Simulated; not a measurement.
# Be, PBE: a self-consistent calculation at fixed positions

Program: an electronic-structure code (development build), plane waves with its own PAW datasets. The cell is a known structure type with other elements put in, at an estimated volume. It was generated, and needn't be a real material.

## Input

Lengths are in Å, energies in eV and positions fractional. Keys for the starting density, mixing and convergence are left out.

```yaml
crystal:
  lattice:
    - [-1.273972, 1.273972, 1.273972]
    - [1.273972, -1.273972, 1.273972]
    - [1.273972, 1.273972, -1.273972]
  atoms:
    - { symbol: Be, position: [0.0, 0.0, 0.0] }
kpoints:
  mp_grid: { grid: [10, 10, 10], shift: [0.5, 0.5, 0.5] }
magnetization:
  spin_polarized: false
scf:
  occupations: { method: fermi_dirac }
  lower_state_search: "off"
hamiltonian:
  pseudopotentials: { kind: paw }
  xc: pbe
basis:
  ecutwfc: 420
```

## Result

- Free energy: -92.6625 eV per cell, -92.6625 eV per atom (its zero depends on the PAW datasets)
- Energy extrapolated to zero smearing: -92.6606 eV per cell
- Valence electrons: 2
- k-points at the start of the run: 44
- Spin: not polarised

Electrons near each atom are the smooth valence density's integral over a sphere (radii in Å: Be 1.31). The spheres may overlap, only waves up to 11 Å⁻¹ are summed, and the values aren't ionic charges.

| Atom | Electrons |
|---|---|
| Be 1 | 2.28 |

Long-wave Fourier components of the smooth valence density, as its integral over the cell times exp(-iG·r), in electrons:

| h k l | d, Å | Re | Im |
|---|---|---|---|
| 0 0 1 | 1.802 | -0.03 | 0.00 |
| 0 1 0 | 1.802 | -0.03 | 0.00 |
| 0 1 -1 | 1.802 | -0.03 | 0.00 |
| 1 0 0 | 1.802 | -0.03 | 0.00 |
| 1 0 -1 | 1.802 | -0.03 | 0.00 |
| 1 -1 0 | 1.802 | -0.03 | 0.00 |
| 1 1 -1 | 1.274 | -0.04 | 0.00 |
| 1 -1 1 | 1.274 | -0.04 | 0.00 |
| 1 -1 -1 | 1.274 | -0.04 | 0.00 |
| 0 1 1 | 1.040 | -0.02 | 0.00 |
| 0 1 -2 | 1.040 | -0.02 | 0.00 |
| 0 2 -1 | 1.040 | -0.02 | 0.00 |
| 1 0 1 | 1.040 | -0.02 | 0.00 |
| 1 0 -2 | 1.040 | -0.02 | 0.00 |

This state isn't known to be the ground state.
